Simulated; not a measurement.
# P2Ir2Ba, a composed functional: a self-consistent calculation at fixed positions

Program: an electronic-structure code (development build), plane waves with its own PAW datasets. The cell is strained, with displaced atoms. It was generated, and needn't be a real material.

## Input

Lengths are in Å, energies in eV and positions fractional. Keys for the starting density, mixing and convergence are left out.

```yaml
crystal:
  lattice:
    - [0.054378, 3.942221, -0.037807]
    - [3.859956, 0.054378, 0.035757]
    - [1.900207, 2.058526, -5.960951]
  atoms:
    - { symbol: P, position: [0.337559, 0.354055, 0.295981] }
    - { symbol: P, position: [0.635151, 0.65168, 0.704077] }
    - { symbol: Ir, position: [0.719565, 0.269514, 0.506956], spin: 1.0 }
    - { symbol: Ir, position: [0.238824, 0.76182, 0.498731], spin: 1.0 }
    - { symbol: Ba, position: [0.011787, 0.008656, 0.991691] }
kpoints:
  mp_grid: { grid: [3, 3, 2], shift: [0, 0, 0] }
magnetization:
  spin_polarized: true
scf:
  occupations: { method: fermi_dirac }
hamiltonian:
  pseudopotentials: { kind: paw }
  xc:
    exchange: pbe
    correlation: pbe
    exx: { coeff: 0.498, omega: 0.119 }
basis:
  ecutwfc: 420
```

## Result

The hybrid ran on the mesh above. Its free energy and density were then corrected to a 5×5×3 mesh, by adding the change that a PBE run showed between the two meshes.

- Free energy: -31355.1193 eV per cell, -6271.0239 eV per atom (its zero depends on the PAW datasets)
- Valence electrons: 54
- k-points at the start of the run: 10
- Spin: collinear
- Total spin moment of the cell: about 0.3 μB

Electrons near each atom are the smooth valence density's integral over a sphere (radii in Å: P 1.39, Ir 1.40, Ba 1.40). The spheres may overlap, only waves up to 11 Å⁻¹ are summed, and the values aren't ionic charges. The spin moments are the program's own, from other spheres that don't overlap.

| Atom | Electrons | Spin moment, μB |
|---|---|---|
| P 1 | 5.37 | 0.02 |
| P 2 | 5.51 | 0.02 |
| Ir 3 | 16.62 | 0.02 |
| Ir 4 | 16.60 | 0.03 |
| Ba 5 | 7.42 | 0.03 |

Long-wave Fourier components of the smooth valence density, as its integral over the cell times exp(-iG·r), in electrons:

| h k l | d, Å | Re | Im |
|---|---|---|---|
| 0 0 1 | 5.958 | -24.3 | 0.91 |
| 1 0 1 | 3.764 | 2.51 | -0.30 |
| 1 0 0 | 3.719 | 0.24 | -0.82 |
| 0 1 0 | 3.692 | 1.09 | -0.14 |
| 0 1 1 | 3.650 | 2.79 | -0.09 |
| 0 0 2 | 2.979 | 19.9 | -0.37 |
| 1 0 2 | 2.826 | 5.60 | 0.31 |
| 1 1 1 | 2.796 | -12.6 | -0.27 |
| 0 1 -1 | 2.795 | 5.57 | -0.35 |
| 1 0 -1 | 2.770 | 7.03 | 0.10 |
| 0 1 2 | 2.741 | 3.92 | 0.28 |
| 1 -1 0 | 2.719 | -11.9 | -3.87 |
| 1 1 2 | 2.532 | 18.3 | -0.17 |
| 1 1 0 | 2.531 | 18.2 | 0.18 |

This state isn't known to be the ground state.
